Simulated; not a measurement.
# Tl3Sc9B3, PBE: a self-consistent calculation at fixed positions

Program: an electronic-structure code (development build), plane waves with its own PAW datasets. The cell is a slab in vacuum. It was generated, and needn't be a real material.

## Input

Lengths are in Å, energies in eV and positions fractional. Keys for the starting density, mixing and convergence are left out.

```yaml
crystal:
  lattice:
    - [4.355485, 0.0, 0.0]
    - [-0.079261, -4.454852, 0.0]
    - [0.0, 0.0, 20.83459]
  atoms:
    - { symbol: Tl, position: [0.956991, 0.014061, 0.053622] }
    - { symbol: Tl, position: [0.06463, 0.976734, 0.267658] }
    - { symbol: Tl, position: [0.054142, 0.924263, 0.477483] }
    - { symbol: Sc, position: [0.506001, 0.520439, 0.051551] }
    - { symbol: Sc, position: [0.521615, 0.480666, 0.273424] }
    - { symbol: Sc, position: [0.606233, 0.474023, 0.480527] }
    - { symbol: Sc, position: [0.555592, 0.956781, 0.157694] }
    - { symbol: Sc, position: [0.603222, 0.939952, 0.374383] }
    - { symbol: Sc, position: [0.619863, 0.93798, 0.583035] }
    - { symbol: Sc, position: [0.019834, 0.507765, 0.162182] }
    - { symbol: Sc, position: [0.061162, 0.429691, 0.364424] }
    - { symbol: Sc, position: [0.099769, 0.4309, 0.584785] }
    - { symbol: B, position: [0.532535, 0.476744, 0.158814] }
    - { symbol: B, position: [0.600692, 0.437385, 0.371514] }
    - { symbol: B, position: [0.605758, 0.395715, 0.577] }
kpoints:
  mp_grid: { grid: [4, 4, 1], shift: [0.5, 0.5, 0.0] }
magnetization:
  spin_polarized: false
scf:
  occupations: { method: fermi_dirac }
  lower_state_search: "off"
hamiltonian:
  pseudopotentials: { kind: paw }
  xc: pbe
basis:
  ecutwfc: 420
```

## Result

- Free energy: -54020.9189 eV per cell, -3601.3946 eV per atom (its zero depends on the PAW datasets)
- Energy extrapolated to zero smearing: -54020.7502 eV per cell
- Valence electrons: 147
- k-points at the start of the run: 8
- Spin: not polarised

Electrons near each atom are the smooth valence density's integral over a sphere (radii in Å: Tl 1.40, Sc 1.40, B 1.15). The spheres may overlap, only waves up to 11 Å⁻¹ are summed, and the values aren't ionic charges.

| Atom | Electrons |
|---|---|
| Tl 1 | 11.44 |
| Tl 2 | 11.58 |
| Tl 3 | 11.56 |
| Sc 4 | 9.57 |
| Sc 5 | 9.91 |
| Sc 6 | 9.96 |
| Sc 7 | 9.88 |
| Sc 8 | 9.87 |
| Sc 9 | 9.82 |
| Sc 10 | 9.88 |
| Sc 11 | 10.00 |
| Sc 12 | 9.79 |
| B 13 | 3.14 |
| B 14 | 3.29 |
| B 15 | 3.18 |

Long-wave Fourier components of the smooth valence density, as its integral over the cell times exp(-iG·r), in electrons:

| h k l | d, Å | Re | Im |
|---|---|---|---|
| 0 0 1 | 20.835 | -29.1 | -60.8 |
| 0 0 2 | 10.417 | 18.1 | -20.5 |
| 0 0 3 | 6.945 | -5.24 | -1.03 |
| 0 0 4 | 5.209 | -4.78 | -23.2 |
| 0 1 0 | 4.455 | -3.27 | 2.66 |
| 0 1 1 | 4.356 | 5.07 | 1.97 |
| 0 1 -1 | 4.356 | -0.15 | -0.32 |
| 1 0 0 | 4.355 | 0.29 | 10.0 |
| 1 0 1 | 4.263 | 1.10 | -2.48 |
| 1 0 -1 | 4.263 | -1.90 | -1.83 |
| 0 0 5 | 4.167 | 6.13 | 0.10 |
| 0 1 2 | 4.096 | 2.58 | 2.17 |
| 0 1 -2 | 4.096 | 0.43 | 0.33 |
| 1 0 2 | 4.018 | 3.38 | 8.77 |

This state isn't known to be the ground state.
